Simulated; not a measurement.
# O3TiLa, PBE with spin-orbit coupling: a self-consistent calculation at fixed positions

Program: an electronic-structure code (development build), plane waves with its own PAW datasets. The cell is strained, with displaced atoms. It was generated, and needn't be a real material.

## Input

Lengths are in Å, energies in eV and positions fractional. Keys for the starting density, mixing and convergence are left out.

```yaml
crystal:
  lattice:
    - [3.991563, 0.000104, 0.001637]
    - [0.000104, 3.990487, -0.001049]
    - [0.001637, -0.001049, 3.987655]
  atoms:
    - { symbol: O, position: [0.465958, 0.488311, 0.966774] }
    - { symbol: O, position: [0.018394, 0.497764, 0.493784] }
    - { symbol: O, position: [0.510175, 0.041406, 0.514902] }
    - { symbol: Ti, position: [0.538374, 0.490115, 0.469658] }
    - { symbol: La, position: [0.003286, 0.005423, 0.013234] }
kpoints:
  mp_grid: { grid: [5, 5, 5], shift: [0.5, 0.5, 0.0] }
magnetization:
  noncollinear: true
  spin_orbit: true
scf:
  occupations: { method: fermi_dirac, width: 0.0236 }
hamiltonian:
  pseudopotentials: { kind: paw_fr }
  xc: pbe
basis:
  ecutwfc: 420
```

## Result

- Free energy: -10465.1655 eV per cell, -2093.0331 eV per atom (its zero depends on the PAW datasets)
- Energy extrapolated to zero smearing: -10465.1624 eV per cell
- Valence electrons: 41
- k-points at the start of the run: 63
- Spin: spinor wavefunctions, with every site's spin moment under 0.01 μB

Electrons near each atom are the smooth valence density's integral over a sphere (radii in Å: O 0.95, Ti 1.40, La 1.40). The spheres may overlap, only waves up to 11 Å⁻¹ are summed, and the values aren't ionic charges.

| Atom | Electrons |
|---|---|
| O 1 | 5.70 |
| O 2 | 5.71 |
| O 3 | 5.74 |
| Ti 4 | 12.10 |
| La 5 | 8.13 |

Long-wave Fourier components of the smooth valence density, as the integral over the cell of the density times exp(-iG·r), in electrons:

| h k l | d, Å | Re | Im |
|---|---|---|---|
| 1 0 0 | 3.992 | -7.66 | 0.61 |
| 0 1 0 | 3.990 | -8.17 | -2.54 |
| 0 0 1 | 3.988 | -7.94 | -0.82 |
| 1 0 1 | 2.822 | 6.51 | -2.88 |
| 1 1 0 | 2.822 | 6.16 | 1.64 |
| 1 -1 0 | 2.822 | 5.95 | -1.71 |
| 0 1 -1 | 2.821 | 6.24 | 0.50 |
| 0 1 1 | 2.820 | 6.37 | 1.84 |
| 1 0 -1 | 2.820 | 5.59 | -1.90 |
| 1 -1 1 | 2.305 | 7.23 | 1.79 |
| 1 1 1 | 2.304 | 6.68 | -0.36 |
| 1 1 -1 | 2.303 | 7.70 | 1.08 |
| 1 -1 -1 | 2.303 | 7.92 | 3.14 |
| 2 0 0 | 1.996 | 14.3 | -2.10 |

This state isn't known to be the ground state.
